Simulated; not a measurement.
# Se2Ni2Lu, B3LYP: a self-consistent calculation at fixed positions

Program: an electronic-structure code (development build), plane waves with its own PAW datasets. The cell is a known structure type with other elements put in, then strained and with its atoms displaced. It was generated, and needn't be a real material.

## Input

Lengths are in Å, energies in eV and positions fractional. Keys for the starting density, mixing and convergence are left out.

```yaml
crystal:
  lattice:
    - [-0.044255, 4.184852, 0.114798]
    - [4.313158, -0.044255, 0.003361]
    - [2.130365, 1.930733, -5.086659]
  atoms:
    - { symbol: Se, position: [0.36373, 0.340771, 0.255157] }
    - { symbol: Se, position: [0.642057, 0.613476, 0.759533] }
    - { symbol: Ni, position: [0.749383, 0.236387, 0.491349], spin: 2.0 }
    - { symbol: Ni, position: [0.279739, 0.78688, 0.479113], spin: -2.0 }
    - { symbol: Lu, position: [0.963491, 0.031994, 0.993492] }
kpoints:
  mp_grid: { grid: [3, 3, 2], shift: [0, 0, 0] }
magnetization:
  spin_polarized: true
scf:
  occupations: { method: cold, width: 0.0323 }
hamiltonian:
  pseudopotentials: { kind: paw }
  xc: b3lyp
basis:
  ecutwfc: 420
```

## Result

The hybrid ran on the mesh above. Its free energy and density were then corrected to a 5×5×4 mesh, by adding the change that a BLYP run showed between the two meshes.

- Free energy: -37395.4766 eV per cell, -7479.0953 eV per atom (its zero depends on the PAW datasets)
- Valence electrons: 93
- k-points at the start of the run: 10
- Spin: collinear
- Total spin moment of the cell: about -0.1 μB

Electrons near each atom are the smooth valence density's integral over a sphere (radii in Å: Se 1.40, Ni 1.38, Lu 1.40). The spheres may overlap, only waves up to 11 Å⁻¹ are summed, and the values aren't ionic charges. The spin moments are the program's own, from other spheres that don't overlap.

| Atom | Electrons | Spin moment, μB |
|---|---|---|
| Se 1 | 15.33 | 0.01 |
| Se 2 | 15.20 | 0.01 |
| Ni 3 | 17.69 | 0.01 |
| Ni 4 | 17.75 | 0.04 |
| Lu 5 | 22.62 | 0.00 |

Long-wave Fourier components of the smooth valence density, as its integral over the cell times exp(-iG·r), in electrons:

| h k l | d, Å | Re | Im |
|---|---|---|---|
| 0 0 1 | 5.140 | -10.8 | -2.19 |
| 0 1 0 | 3.980 | 7.66 | -6.66 |
| 0 1 1 | 3.973 | -3.60 | -5.12 |
| 1 0 0 | 3.948 | -0.03 | 5.05 |
| 1 0 1 | 3.800 | 0.99 | 6.40 |
| 1 -1 0 | 3.033 | 9.69 | 4.18 |
| 1 1 1 | 2.970 | 11.5 | 4.81 |
| 1 0 -1 | 2.724 | 34.7 | 2.82 |
| 0 1 -1 | 2.686 | 25.2 | -0.15 |
| 0 1 2 | 2.680 | 30.6 | -1.05 |
| 1 -1 -1 | 2.657 | 40.2 | 3.22 |
| 1 1 0 | 2.618 | 37.0 | -4.06 |
| 1 0 2 | 2.582 | 26.3 | 3.39 |
| 0 0 2 | 2.570 | 20.6 | 7.76 |

This state isn't known to be the ground state.
